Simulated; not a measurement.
# S2LiCr, PBE0: a self-consistent calculation at fixed positions

Program: an electronic-structure code (development build), plane waves with its own PAW datasets. The cell is a known structure type with other elements put in, at an estimated volume. It was generated, and needn't be a real material.

## Input

Lengths are in Å, energies in eV and positions fractional. Keys for the starting density, mixing and convergence are left out.

```yaml
crystal:
  lattice:
    - [3.34428976, 0.0, 0.0]
    - [-1.67214538, 2.89624447, 0.0]
    - [0.0, 0.0, 6.07271143]
  atoms:
    - { symbol: S, position: [0.3333, 0.6667, 0.235] }
    - { symbol: S, position: [0.6667, 0.3333, 0.765] }
    - { symbol: Li, position: [0.0, 0.0, 0.5] }
    - { symbol: Cr, position: [0.0, 0.0, 0.0], spin: 3.0 }
kpoints:
  mp_grid: { grid: [4, 4, 2], shift: [0, 0, 0] }
magnetization:
  spin_polarized: true
scf:
  occupations: { method: fermi_dirac, width: 0.0169 }
hamiltonian:
  pseudopotentials: { kind: paw }
  xc: pbe0
basis:
  ecutwfc: 420
```

## Result

The hybrid ran on the mesh above. Its free energy and density were then corrected to a 6×6×3 mesh, by adding the change that a PBE run showed between the two meshes.

- Free energy: -5392.0468 eV per cell, -1348.0117 eV per atom (its zero depends on the PAW datasets)
- Valence electrons: 29
- k-points at the start of the run: 14
- Spin: collinear
- Total spin moment of the cell: about 3.0 μB

Electrons near each atom are the smooth valence density's integral over a sphere (radii in Å: S 1.32, Li 1.40, Cr 1.40). The spheres may overlap, only waves up to 11 Å⁻¹ are summed, and the values aren't ionic charges. The spin moments are the program's own, from other spheres that don't overlap.

| Atom | Electrons | Spin moment, μB |
|---|---|---|
| S 1 | 5.53 | -0.06 |
| S 2 | 5.53 | -0.06 |
| Li 3 | 2.93 | 0.00 |
| Cr 4 | 13.43 | 2.80 |

Long-wave Fourier components of the smooth valence density, as its integral over the cell times exp(-iG·r), in electrons:

| h k l | d, Å | Re | Im |
|---|---|---|---|
| 0 0 1 | 6.073 | 10.8 | 0.00 |
| 0 0 2 | 3.036 | 5.87 | 0.00 |
| 1 0 0 | 2.896 | 8.42 | 0.00 |
| 0 1 0 | 2.896 | 8.42 | 0.00 |
| 1 -1 0 | 2.896 | 8.42 | 0.00 |
| 0 1 1 | 2.614 | 10.0 | 0.00 |
| 0 1 -1 | 2.614 | 3.04 | 0.00 |
| 1 0 1 | 2.614 | 3.04 | 0.00 |
| 1 0 -1 | 2.614 | 10.0 | 0.00 |
| 1 -1 1 | 2.614 | 10.0 | 0.00 |
| 1 -1 -1 | 2.614 | 3.05 | 0.00 |
| 1 0 2 | 2.096 | 9.06 | 0.00 |
| 1 0 -2 | 2.096 | 9.74 | 0.00 |
| 0 1 2 | 2.096 | 9.74 | 0.00 |

This state isn't known to be the ground state. A hybrid can settle in a wrong state on a partly filled d or f shell, so these values are doubtful.
